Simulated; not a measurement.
# Ti2Te2, PBE with spin-orbit coupling: a self-consistent calculation at fixed positions

Program: an electronic-structure code (development build), plane waves with its own PAW datasets. The cell matches entry 9008920 of the Crystallography Open Database, at 0.964 times its volume per atom.

## Input

Lengths are in Å, energies in eV and positions fractional. Keys for the starting density, mixing and convergence are left out.

```yaml
crystal:
  lattice:
    - [3.78732115, 0.0, 0.0]
    - [-1.89366057, 3.27991495, 0.0]
    - [0.0, 0.0, 6.31220191]
  atoms:
    - { symbol: Ti, position: [0.0, 0.0, 0.0], spin: 1, spin_axis: [0.0, 0.0, 1.0] }
    - { symbol: Ti, position: [0.0, 0.0, 0.5], spin: 1, spin_axis: [0.0, 0.0, 1.0] }
    - { symbol: Te, position: [0.33333, 0.66667, 0.25] }
    - { symbol: Te, position: [0.66666, 0.33333, 0.75] }
kpoints:
  mp_grid: { grid: [6, 6, 3], shift: [0.0, 0.0, 0.5] }
magnetization:
  noncollinear: true
  spin_orbit: true
scf:
  occupations: { method: fermi_dirac }
hamiltonian:
  pseudopotentials: { kind: paw_fr }
  xc: pbe
basis:
  ecutwfc: 420
```

## Result

- Free energy: -18966.7015 eV per cell, -4741.6754 eV per atom (its zero depends on the PAW datasets)
- Energy extrapolated to zero smearing: -18966.6244 eV per cell
- Valence electrons: 56
- k-points at the start of the run: 14
- Spin: spinor wavefunctions
- Total spin moment of the cell: about (0.0, 0.0, 0.4) μB

Electrons near each atom are the smooth valence density's integral over a sphere (radii in Å: Ti 1.40, Te 1.40). The spheres may overlap, only waves up to 11 Å⁻¹ are summed, and the values aren't ionic charges. The spin moments are the program's own, under a smooth weight round each atom that overlaps its neighbours', so an atom can show some of a neighbour's spin and they needn't add up to the total.

| Atom | Electrons | Spin moment (x, y, z), μB |
|---|---|---|
| Ti 1 | 11.13 | 0.00, 0.00, 0.14 |
| Ti 2 | 11.13 | 0.00, 0.00, 0.14 |
| Te 3 | 14.44 | 0.00, 0.00, 0.00 |
| Te 4 | 14.44 | 0.00, 0.00, 0.00 |

Long-wave Fourier components of the smooth valence density, as its integral over the cell times exp(-iG·r), in electrons:

| h k l | d, Å | Re | Im |
|---|---|---|---|
| 0 1 0 | 3.280 | 5.60 | 0.00 |
| 1 -1 0 | 3.280 | 5.60 | 0.00 |
| 1 0 0 | 3.280 | 5.60 | 0.00 |
| 0 0 2 | 3.156 | -4.47 | 0.00 |
| 0 1 1 | 2.910 | 15.8 | 0.00 |
| 0 1 -1 | 2.910 | -15.8 | 0.00 |
| 1 0 1 | 2.910 | -15.8 | 0.00 |
| 1 0 -1 | 2.910 | 15.8 | 0.00 |
| 1 -1 1 | 2.910 | 15.8 | 0.00 |
| 1 -1 -1 | 2.910 | -15.8 | 0.00 |
| 0 1 2 | 2.274 | 18.2 | 0.00 |
| 0 1 -2 | 2.274 | 18.2 | 0.00 |
| 1 0 2 | 2.274 | 18.2 | 0.00 |
| 1 0 -2 | 2.274 | 18.2 | 0.00 |

This state isn't known to be the ground state.
